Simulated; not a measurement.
# ZrCoAs, revPBE: a self-consistent calculation at fixed positions

Program: an electronic-structure code (development build), plane waves with its own PAW datasets. The cell is a known structure type with other elements put in, then strained and with its atoms displaced. It was generated, and needn't be a real material.

## Input

Lengths are in Å, energies in eV and positions fractional. Keys for the starting density, mixing and convergence are left out.

```yaml
crystal:
  lattice:
    - [0.013243, 3.13487, 3.018415]
    - [2.996107, 0.050139, 2.981519]
    - [3.045996, 3.147863, 0.000251]
  atoms:
    - { symbol: Zr, position: [0.356564, 0.252499, 0.250543] }
    - { symbol: Co, position: [0.047997, 0.020011, 0.980269] }
    - { symbol: As, position: [0.486499, 0.54014, 0.520068] }
kpoints:
  mp_grid: { grid: [5, 5, 5], shift: [0.0, 0.5, 0.5] }
magnetization:
  spin_polarized: true
scf:
  occupations: { method: fermi_dirac, width: 0.1074 }
hamiltonian:
  pseudopotentials: { kind: paw }
  xc: revpbe
basis:
  ecutwfc: 420
```

## Result

- Free energy: -14178.1173 eV per cell, -4726.0391 eV per atom (its zero depends on the PAW datasets)
- Energy extrapolated to zero smearing: -14178.0785 eV per cell
- Valence electrons: 44
- k-points at the start of the run: 63
- Spin: collinear
- Total spin moment of the cell: about 1.1 μB

Electrons near each atom are the smooth valence density's integral over a sphere (radii in Å: Zr 1.40, Co 1.39, As 1.40). The spheres may overlap, only waves up to 11 Å⁻¹ are summed, and the values aren't ionic charges. The spin moments are the program's own, from other spheres that don't overlap.

| Atom | Electrons | Spin moment, μB |
|---|---|---|
| Zr 1 | 10.45 | -0.10 |
| Co 2 | 16.58 | 1.18 |
| As 3 | 14.35 | 0.06 |

Long-wave Fourier components of the smooth valence density, as the integral over the cell of the density times exp(-iG·r), in electrons:

| h k l | d, Å | Re | Im |
|---|---|---|---|
| 0 0 1 | 3.537 | 2.43 | -3.96 |
| 1 1 1 | 3.536 | 6.84 | 4.58 |
| 1 0 0 | 3.518 | -2.45 | -10.4 |
| 0 1 0 | 3.460 | 2.65 | -5.84 |
| 1 0 1 | 3.116 | 18.1 | 1.25 |
| 0 1 1 | 3.014 | 16.0 | -3.65 |
| 1 1 0 | 2.999 | 16.8 | -3.09 |
| 1 1 2 | 2.189 | 20.2 | -7.38 |
| 2 1 1 | 2.174 | 16.9 | -11.1 |
| 0 1 -1 | 2.148 | 21.1 | -3.54 |
| 1 -1 0 | 2.144 | 20.1 | -1.42 |
| 1 0 -1 | 2.139 | 19.6 | -4.80 |
| 1 2 1 | 2.113 | 18.2 | -10.4 |
| 2 1 2 | 1.881 | -0.94 | -2.57 |

This state isn't known to be the ground state.
